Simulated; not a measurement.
# Ge8Er4Ir4, r2SCAN: a self-consistent calculation at fixed positions

Program: an electronic-structure code (development build), plane waves with its own PAW datasets. The cell is a slab in vacuum. It was generated, and needn't be a real material.

## Input

Lengths are in Å, energies in eV and positions fractional. Keys for the starting density, mixing and convergence are left out.

```yaml
crystal:
  lattice:
    - [9.647422, 0.0, 0.0]
    - [-3.084368, -8.741195, 0.0]
    - [0.0, 0.0, 20.1723349]
  atoms:
    - { symbol: Ge, position: [0.663568, 0.228979, 0.4708193] }
    - { symbol: Ge, position: [0.579848, 0.951162, 0.53056497] }
    - { symbol: Er, position: [0.85012, 0.541092, 0.51282058] }
    - { symbol: Er, position: [0.3895, 0.645431, 0.48797829] }
    - { symbol: Ge, position: [0.652234, 0.588115, 0.42708136] }
    - { symbol: Ge, position: [0.119928, 0.46287, 0.45561044] }
    - { symbol: Ge, position: [0.584831, 0.581436, 0.57450552] }
    - { symbol: Ge, position: [0.129096, 0.733749, 0.54229253] }
    - { symbol: Ir, position: [0.500102, 0.368854, 0.49404939] }
    - { symbol: Ir, position: [0.109045, 0.716279, 0.42136917] }
    - { symbol: Ir, position: [0.74077, 0.809161, 0.50734067] }
    - { symbol: Ir, position: [0.125403, 0.459981, 0.57863083] }
    - { symbol: Ge, position: [0.280752, 0.301164, 0.55977715] }
    - { symbol: Ge, position: [0.966879, 0.891081, 0.4363291] }
    - { symbol: Er, position: [0.320403, 0.042646, 0.45900346] }
    - { symbol: Er, position: [0.918749, 0.140634, 0.54782743] }
kpoints:
  mp_grid: { grid: [2, 2, 1], shift: [0.0, 0.0, 0.0] }
magnetization:
  spin_polarized: false
scf:
  occupations: { method: fermi_dirac }
hamiltonian:
  pseudopotentials: { kind: paw }
  xc: r2scan
efield:
  axis: 3
  dipole_correction: true
  amplitude: -0.23
basis:
  ecutwfc: 500
```

## Result

- Free energy: -130600.8196 eV per cell, -8162.5512 eV per atom (its zero depends on the PAW datasets)
- Energy extrapolated to zero smearing: -130599.9747 eV per cell
- Valence electrons: 268
- k-points at the start of the run: 4
- Spin: not polarised

Electrons near each atom are the smooth valence density's integral over a sphere (radii in Å: Ge 1.40, Er 1.40, Ir 1.40). The spheres may overlap, only waves up to 11 Å⁻¹ are summed, and the values aren't ionic charges.

| Atom | Electrons |
|---|---|
| Ge 1 | 12.91 |
| Ge 2 | 12.93 |
| Er 3 | 20.04 |
| Er 4 | 20.05 |
| Ge 5 | 12.96 |
| Ge 6 | 13.01 |
| Ge 7 | 12.97 |
| Ge 8 | 12.95 |
| Ir 9 | 16.16 |
| Ir 10 | 16.00 |
| Ir 11 | 16.08 |
| Ir 12 | 15.96 |
| Ge 13 | 12.98 |
| Ge 14 | 12.86 |
| Er 15 | 19.87 |
| Er 16 | 19.86 |

Long-wave Fourier components of the smooth valence density, as the integral over the cell of the density times exp(-iG·r), in electrons:

| h k l | d, Å | Re | Im |
|---|---|---|---|
| 0 0 1 | 20.172 | -253 | 1.05 |
| 0 0 2 | 10.086 | 210 | -1.81 |
| 1 0 0 | 9.098 | 3.78 | -4.13 |
| 0 1 0 | 8.741 | -40.2 | 25.3 |
| 1 0 1 | 8.293 | -2.76 | 2.76 |
| 1 0 -1 | 8.293 | 0.26 | 1.62 |
| 0 1 1 | 8.021 | 49.0 | -30.3 |
| 0 1 -1 | 8.021 | 23.9 | -15.8 |
| 1 -1 0 | 7.715 | 7.76 | -2.45 |
| 1 -1 1 | 7.206 | -28.5 | 6.57 |
| 1 -1 -1 | 7.206 | 15.4 | -1.75 |
| 1 0 2 | 6.755 | -1.80 | 0.98 |
| 1 0 -2 | 6.755 | -9.18 | 5.03 |
| 0 0 3 | 6.724 | -152 | 2.15 |

This state isn't known to be the ground state. Spin polarisation was switched off, and a magnetic state may lie much lower.
